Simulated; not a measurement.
# SmSe, PBE: a self-consistent calculation at fixed positions

Program: an electronic-structure code (development build), plane waves with its own PAW datasets. The cell matches entry 1537357 of the Crystallography Open Database, at 1.010 times its volume per atom.

## Input

Lengths are in Å, energies in eV and positions fractional. Keys for the starting density, mixing and convergence are left out.

```yaml
crystal:
  lattice:
    - [0.0, 3.095312, 3.095312]
    - [3.095312, 0.0, 3.095312]
    - [3.095312, 3.095312, 0.0]
  atoms:
    - { symbol: Sm, position: [0.0, 0.0, 0.0] }
    - { symbol: Se, position: [0.5, 0.5, 0.5] }
kpoints:
  mp_grid: { grid: [5, 5, 5], shift: [0.0, 0.0, 0.0] }
magnetization:
  spin_polarized: false
scf:
  occupations: { method: fermi_dirac }
  lower_state_search: "off"
hamiltonian:
  pseudopotentials: { kind: paw }
  xc: pbe
basis:
  ecutwfc: 420
```

## Result

- Free energy: -13712.9660 eV per cell, -6856.4830 eV per atom (its zero depends on the PAW datasets)
- Energy extrapolated to zero smearing: -13712.5397 eV per cell
- Valence electrons: 32
- k-points at the start of the run: 10
- Spin: not polarised

Electrons near each atom are the smooth valence density's integral over a sphere (radii in Å: Sm 1.40, Se 1.40). The spheres may overlap, only waves up to 11 Å⁻¹ are summed, and the values aren't ionic charges.

| Atom | Electrons |
|---|---|
| Sm 1 | 13.66 |
| Se 2 | 15.09 |

Long-wave Fourier components of the smooth valence density, as its integral over the cell times exp(-iG·r), in electrons:

| h k l | d, Å | Re | Im |
|---|---|---|---|
| 0 0 1 | 3.574 | -2.02 | 0.00 |
| 0 1 0 | 3.574 | -2.02 | 0.00 |
| 1 0 0 | 3.574 | -2.02 | 0.00 |
| 1 1 1 | 3.574 | -2.02 | 0.00 |
| 0 1 1 | 3.095 | 20.1 | 0.00 |
| 1 0 1 | 3.095 | 20.1 | 0.00 |
| 1 1 0 | 3.095 | 20.1 | 0.00 |
| 1 2 1 | 2.189 | 14.4 | 0.00 |
| 2 1 1 | 2.189 | 14.4 | 0.00 |
| 0 1 -1 | 2.189 | 14.4 | 0.00 |
| 1 0 -1 | 2.189 | 14.4 | 0.00 |
| 1 1 2 | 2.189 | 14.4 | 0.00 |
| 1 -1 0 | 2.189 | 14.4 | 0.00 |
| 0 1 2 | 1.867 | -2.61 | 0.00 |

This state isn't known to be the ground state.
